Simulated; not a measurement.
# NaH4, PBE: a self-consistent calculation at fixed positions

Program: an electronic-structure code (development build), plane waves with its own PAW datasets. The system is an isolated atom, molecule or cluster in a periodic box.

## Input

Lengths are in Å, energies in eV and positions fractional. Keys for the starting density, mixing and convergence are left out.

```yaml
crystal:
  lattice:
    - [11.218024, 0.0, 0.0]
    - [0.0, 10.852068, 0.0]
    - [0.0, 0.0, 10.428911]
  atoms:
    - { symbol: Na, position: [0.489952718, 0.514978494, 0.507794126] }
    - { symbol: H, position: [0.515962516, 0.367400631, 0.602620284] }
    - { symbol: H, position: [0.355415231, 0.488933519, 0.382308054] }
    - { symbol: H, position: [0.644584769, 0.554883383, 0.4142501] }
    - { symbol: H, position: [0.439490207, 0.632599369, 0.617691946] }
kpoints:
  mp_grid: { grid: [1, 1, 1], shift: [0.0, 0.0, 0.0] }
magnetization:
  spin_polarized: false
scf:
  occupations: { method: fermi_dirac, width: 0.0227 }
  lower_state_search: "off"
hamiltonian:
  pseudopotentials: { kind: paw }
  xc: pbe
total_charge: 1
basis:
  ecutwfc: 420
```

## Result

- Free energy: -1532.4606 eV per cell, -306.4921 eV per atom (its zero depends on the PAW datasets)
- Energy extrapolated to zero smearing: -1532.4286 eV per cell
- Valence electrons: 12
- k-points at the start of the run: 1
- Spin: not polarised

Electrons near each atom are the smooth valence density's integral over a sphere (radii in Å: Na 1.40, H 0.66). The spheres may overlap, only waves up to 11 Å⁻¹ are summed, and the values aren't ionic charges.

| Atom | Electrons |
|---|---|
| Na 1 | 8.43 |
| H 2 | 0.42 |
| H 3 | 0.41 |
| H 4 | 0.41 |
| H 5 | 0.43 |

Long-wave Fourier components of the smooth valence density, as its integral over the cell times exp(-iG·r), in electrons:

| h k l | d, Å | Re | Im |
|---|---|---|---|
| 1 0 0 | 11.218 | -11.0 | -0.76 |
| 0 1 0 | 10.852 | -11.0 | 1.01 |
| 0 0 1 | 10.429 | -10.9 | 0.51 |
| 1 1 0 | 7.800 | 10.2 | -0.16 |
| 1 -1 0 | 7.800 | 10.0 | 1.56 |
| 1 0 1 | 7.638 | 10.2 | -0.20 |
| 1 0 -1 | 7.638 | 10.0 | 1.41 |
| 0 1 1 | 7.519 | 10.2 | -1.12 |
| 0 1 -1 | 7.519 | 10.2 | -0.72 |
| 1 1 1 | 6.246 | -9.53 | 1.03 |
| 1 1 -1 | 6.246 | -9.49 | -0.56 |
| 1 -1 1 | 6.246 | -9.39 | -1.17 |
| 1 -1 -1 | 6.246 | -9.35 | -1.57 |
| 2 0 0 | 5.609 | 8.73 | 1.36 |

This state isn't known to be the ground state.
